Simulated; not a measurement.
# Si2S4Ba, LDA: a self-consistent calculation at fixed positions

Program: an electronic-structure code (development build), plane waves with its own PAW datasets. The cell is a crystal's, with a point defect. It was generated, and needn't be a real material.

## Input

Lengths are in Å, energies in eV and positions fractional. Keys for the starting density, mixing and convergence are left out.

```yaml
crystal:
  lattice:
    - [0.005011, -0.066791, 6.313004]
    - [5.311545, -3.261151, 3.194888]
    - [5.271705, 3.202158, -3.186232]
  atoms:
    - { symbol: Si, position: [0.216493, 0.997851, 0.007475] }
    - { symbol: Si, position: [0.745832, 0.991659, 0.056168] }
    - { symbol: S, position: [0.22467, 0.888337, 0.346024] }
    - { symbol: S, position: [0.750438, 0.137297, 0.665516] }
    - { symbol: S, position: [0.235193, 0.370134, 0.913064] }
    - { symbol: S, position: [0.690315, 0.661097, 0.125219] }
    - { symbol: Ba, position: [0.770789, 0.811219, 0.427955] }
kpoints:
  mp_grid: { grid: [4, 3, 4], shift: [0.0, 0.0, 0.5] }
magnetization:
  spin_polarized: false
scf:
  occupations: { method: gaussian, width: 0.1946 }
  lower_state_search: "off"
hamiltonian:
  pseudopotentials: { kind: paw }
  xc: lda
basis:
  ecutwfc: 420
```

## Result

- Free energy: -10474.9685 eV per cell, -1496.4241 eV per atom (its zero depends on the PAW datasets)
- Energy extrapolated to zero smearing: -10474.9494 eV per cell
- Valence electrons: 42
- k-points at the start of the run: 24
- Spin: not polarised

Electrons near each atom are the smooth valence density's integral over a sphere (radii in Å: Si 1.40, S 1.32, Ba 1.40). The spheres may overlap, only waves up to 11 Å⁻¹ are summed, and the values aren't ionic charges.

| Atom | Electrons |
|---|---|
| Si 1 | 3.21 |
| Si 2 | 3.11 |
| S 3 | 5.27 |
| S 4 | 5.14 |
| S 5 | 5.10 |
| S 6 | 5.37 |
| Ba 7 | 7.69 |

Long-wave Fourier components of the smooth valence density, as its integral over the cell times exp(-iG·r), in electrons:

| h k l | d, Å | Re | Im |
|---|---|---|---|
| 0 1 0 | 5.500 | 8.58 | 6.57 |
| 0 0 1 | 5.447 | 1.15 | -4.76 |
| 1 1 0 | 5.424 | -5.03 | 2.51 |
| 1 0 -1 | 5.418 | -3.04 | -7.35 |
| 0 1 1 | 5.291 | 7.43 | -7.86 |
| 1 1 -1 | 4.541 | 3.30 | -5.17 |
| 1 0 0 | 4.445 | 0.55 | 5.78 |
| 1 2 0 | 3.461 | 9.46 | -2.93 |
| 1 0 -2 | 3.431 | -8.32 | -1.96 |
| 1 -1 -1 | 3.415 | 7.38 | 4.78 |
| 1 1 1 | 3.393 | -7.45 | -0.02 |
| 0 1 -1 | 3.198 | -12.0 | -1.76 |
| 2 1 -1 | 3.156 | 12.2 | 3.99 |
| 0 2 1 | 3.103 | 5.81 | -0.91 |

This state isn't known to be the ground state.
